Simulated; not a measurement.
# Ge4Os2, PBE: a self-consistent calculation at fixed positions

Program: an electronic-structure code (development build), plane waves with its own PAW datasets. The cell is a known structure type with other elements put in, then strained and with its atoms displaced. It was generated, and needn't be a real material.

## Input

Lengths are in Å, energies in eV and positions fractional. Keys for the starting density, mixing and convergence are left out.

```yaml
crystal:
  lattice:
    - [-2.94144, 2.940456, 2.623559]
    - [2.938853, -2.956488, 2.638648]
    - [2.965686, 2.980734, -2.641551]
  atoms:
    - { symbol: Ge, position: [0.699724, 0.17555, 0.84182] }
    - { symbol: Ge, position: [0.123579, 0.302825, 0.479903] }
    - { symbol: Ge, position: [0.380114, 0.791781, 0.203036] }
    - { symbol: Ge, position: [0.783031, 0.666089, 0.460467] }
    - { symbol: Os, position: [0.208859, 0.245571, 0.965356] }
    - { symbol: Os, position: [0.715104, 0.76364, 0.013063] }
kpoints:
  mp_grid: { grid: [5, 5, 4], shift: [0.0, 0.5, 0.0] }
magnetization:
  spin_polarized: false
scf:
  occupations: { method: fermi_dirac }
  lower_state_search: "off"
hamiltonian:
  pseudopotentials: { kind: paw }
  xc: pbe
basis:
  ecutwfc: 420
```

## Result

- Free energy: -39944.3184 eV per cell, -6657.3864 eV per atom (its zero depends on the PAW datasets)
- Energy extrapolated to zero smearing: -39944.2572 eV per cell
- Valence electrons: 88
- k-points at the start of the run: 51
- Spin: not polarised

Electrons near each atom are the smooth valence density's integral over a sphere (radii in Å: Ge 1.40, Os 1.40). The spheres may overlap, only waves up to 11 Å⁻¹ are summed, and the values aren't ionic charges.

| Atom | Electrons |
|---|---|
| Ge 1 | 13.44 |
| Ge 2 | 13.29 |
| Ge 3 | 13.83 |
| Ge 4 | 13.36 |
| Os 5 | 15.59 |
| Os 6 | 15.57 |

Long-wave Fourier components of the smooth valence density, as its integral over the cell times exp(-iG·r), in electrons:

| h k l | d, Å | Re | Im |
|---|---|---|---|
| 0 0 1 | 4.198 | 10.7 | -3.98 |
| 1 -1 0 | 4.164 | 15.2 | 16.6 |
| 0 1 -1 | 3.945 | -9.16 | -4.19 |
| 1 0 -1 | 3.930 | -2.86 | -3.07 |
| 0 1 0 | 3.927 | 0.02 | -0.10 |
| 1 0 0 | 3.921 | -0.88 | 6.08 |
| 1 -1 1 | 2.961 | 1.59 | 3.52 |
| 1 -1 -1 | 2.952 | -4.24 | 6.05 |
| 1 1 -1 | 2.631 | 19.1 | 1.19 |
| 0 1 -2 | 2.376 | -22.8 | -3.98 |
| 1 0 -2 | 2.371 | 22.2 | -0.71 |
| 1 0 1 | 2.365 | -19.2 | 3.76 |
| 0 1 1 | 2.364 | 26.8 | 1.62 |
| 1 -2 1 | 2.363 | 25.8 | -3.56 |

This state isn't known to be the ground state.
